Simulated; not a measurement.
# Cs2Hg2Br6, r2SCAN: a self-consistent calculation at fixed positions

Program: an electronic-structure code (development build), plane waves with its own PAW datasets. The cell is a slab in vacuum. It was generated, and needn't be a real material.

## Input

Lengths are in Å, energies in eV and positions fractional. Keys for the starting density, mixing and convergence are left out.

```yaml
crystal:
  lattice:
    - [5.687263, 0.0, 0.0]
    - [0.014508, -5.648297, 0.0]
    - [0.0, 0.0, 25.27304385]
  atoms:
    - { symbol: Cs, position: [0.986956, 0.955179, 0.44108208] }
    - { symbol: Cs, position: [0.003544, 0.077236, 0.66088354] }
    - { symbol: Hg, position: [0.538269, 0.539637, 0.33632672] }
    - { symbol: Hg, position: [0.536979, 0.45465, 0.56453913] }
    - { symbol: Br, position: [0.496853, 0.96152, 0.33806679] }
    - { symbol: Br, position: [0.511298, 0.043564, 0.54164785] }
    - { symbol: Br, position: [0.999611, 0.528309, 0.34080482] }
    - { symbol: Br, position: [0.009793, 0.5215, 0.5503101] }
    - { symbol: Br, position: [0.458128, 0.518149, 0.43528124] }
    - { symbol: Br, position: [0.487179, 0.457221, 0.66367328] }
kpoints:
  mp_grid: { grid: [3, 3, 1], shift: [0.0, 0.0, 0.0] }
magnetization:
  spin_polarized: false
scf:
  occupations: { method: fermi_dirac, width: 0.1328 }
  lower_state_search: "off"
hamiltonian:
  pseudopotentials: { kind: paw }
  xc: r2scan
efield:
  axis: 3
  dipole_correction: true
  amplitude: -0.113
basis:
  ecutwfc: 500
```

## Result

- Free energy: -55794.0580 eV per cell, -5579.4058 eV per atom (its zero depends on the PAW datasets)
- Energy extrapolated to zero smearing: -55794.0204 eV per cell
- Valence electrons: 100
- k-points at the start of the run: 5
- Spin: not polarised

Electrons near each atom are the smooth valence density's integral over a sphere (radii in Å: Cs 1.40, Hg 1.40, Br 1.40). The spheres may overlap, only waves up to 11 Å⁻¹ are summed, and the values aren't ionic charges.

| Atom | Electrons |
|---|---|
| Cs 1 | 6.68 |
| Cs 2 | 6.67 |
| Hg 3 | 18.57 |
| Hg 4 | 18.58 |
| Br 5 | 6.16 |
| Br 6 | 6.18 |
| Br 7 | 6.07 |
| Br 8 | 6.07 |
| Br 9 | 6.12 |
| Br 10 | 6.15 |

Long-wave Fourier components of the smooth valence density, as its integral over the cell times exp(-iG·r), in electrons:

| h k l | d, Å | Re | Im |
|---|---|---|---|
| 0 0 1 | 25.273 | -72.0 | -9.51 |
| 0 0 2 | 12.636 | 13.8 | 4.88 |
| 0 0 3 | 8.424 | 24.8 | 13.0 |
| 0 0 4 | 6.318 | -20.7 | -29.1 |
| 1 0 0 | 5.687 | -31.6 | 6.48 |
| 0 1 0 | 5.648 | -32.6 | -1.07 |
| 1 0 1 | 5.548 | 24.3 | 3.57 |
| 1 0 -1 | 5.548 | 20.4 | -12.7 |
| 0 1 1 | 5.512 | 35.1 | 9.12 |
| 0 1 -1 | 5.512 | 10.8 | -5.39 |
| 1 0 2 | 5.186 | -3.47 | -2.67 |
| 1 0 -2 | 5.186 | -2.50 | 3.81 |
| 0 1 2 | 5.157 | -17.3 | -5.63 |
| 0 1 -2 | 5.157 | 11.9 | -0.94 |

This state isn't known to be the ground state.
